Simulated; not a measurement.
# O8Tb2As2, r2SCAN: a self-consistent calculation at fixed positions

Program: an electronic-structure code (development build), plane waves with its own PAW datasets. The cell is strained, with displaced atoms. It was generated, and needn't be a real material.

## Input

Lengths are in Å, energies in eV and positions fractional. Keys for the starting density, mixing and convergence are left out.

```yaml
crystal:
  lattice:
    - [0.018846, 5.300225, 3.370696]
    - [0.023007, -5.152318, 3.137711]
    - [4.873532, -0.07606, -3.22083]
  atoms:
    - { symbol: O, position: [0.508195, 0.330681, 0.171277] }
    - { symbol: O, position: [0.138586, 0.316214, 0.810525] }
    - { symbol: O, position: [0.664847, 0.842263, 0.179443] }
    - { symbol: O, position: [0.6827, 0.502713, 0.816352] }
    - { symbol: O, position: [0.238183, 0.917329, 0.322656] }
    - { symbol: O, position: [0.624, 0.947712, 0.704891] }
    - { symbol: O, position: [0.058376, 0.371519, 0.309747] }
    - { symbol: O, position: [0.106244, 0.768008, 0.687326] }
    - { symbol: Tb, position: [0.001857, 0.995722, 0.997383] }
    - { symbol: Tb, position: [0.733327, 0.245389, 0.489092] }
    - { symbol: As, position: [0.513319, 0.507803, 0.004462] }
    - { symbol: As, position: [0.251574, 0.758843, 0.488892] }
kpoints:
  mp_grid: { grid: [4, 4, 4], shift: [0.5, 0.5, 0.0] }
magnetization:
  spin_polarized: false
scf:
  occupations: { method: fermi_dirac, width: 0.1356 }
  lower_state_search: "off"
hamiltonian:
  pseudopotentials: { kind: paw }
  xc: r2scan
basis:
  ecutwfc: 500
```

## Result

- Free energy: -34187.9346 eV per cell, -2848.9945 eV per atom (its zero depends on the PAW datasets)
- Energy extrapolated to zero smearing: -34187.9280 eV per cell
- Valence electrons: 116
- k-points at the start of the run: 32
- Spin: not polarised

Electrons near each atom are the smooth valence density's integral over a sphere (radii in Å: O 0.95, Tb 1.40, As 1.40). The spheres may overlap, only waves up to 11 Å⁻¹ are summed, and the values aren't ionic charges.

| Atom | Electrons |
|---|---|
| O 1 | 5.90 |
| O 2 | 5.68 |
| O 3 | 5.89 |
| O 4 | 5.79 |
| O 5 | 6.01 |
| O 6 | 5.70 |
| O 7 | 5.69 |
| O 8 | 5.81 |
| Tb 9 | 16.68 |
| Tb 10 | 16.64 |
| As 11 | 16.68 |
| As 12 | 16.54 |

Long-wave Fourier components of the smooth valence density, as its integral over the cell times exp(-iG·r), in electrons:

| h k l | d, Å | Re | Im |
|---|---|---|---|
| 1 -1 0 | 5.222 | -0.21 | -2.31 |
| 1 0 0 | 4.907 | 0.14 | 2.40 |
| 0 0 1 | 4.894 | 1.23 | -1.23 |
| 1 0 -1 | 4.861 | 1.72 | -0.27 |
| 0 1 0 | 4.760 | 3.27 | -0.99 |
| 0 1 -1 | 4.713 | -0.08 | 1.35 |
| 1 -1 -1 | 3.573 | 54.2 | 0.15 |
| 1 -1 1 | 3.569 | 53.8 | 1.65 |
| 1 1 -1 | 3.252 | 0.15 | -0.31 |
| 2 -1 0 | 2.985 | -5.43 | 7.64 |
| 2 -1 -1 | 2.975 | -6.24 | -6.19 |
| 1 -2 0 | 2.886 | -8.20 | 5.39 |
| 1 -2 1 | 2.874 | -5.41 | -5.82 |
| 1 0 1 | 2.837 | -4.50 | 7.33 |

This state isn't known to be the ground state.
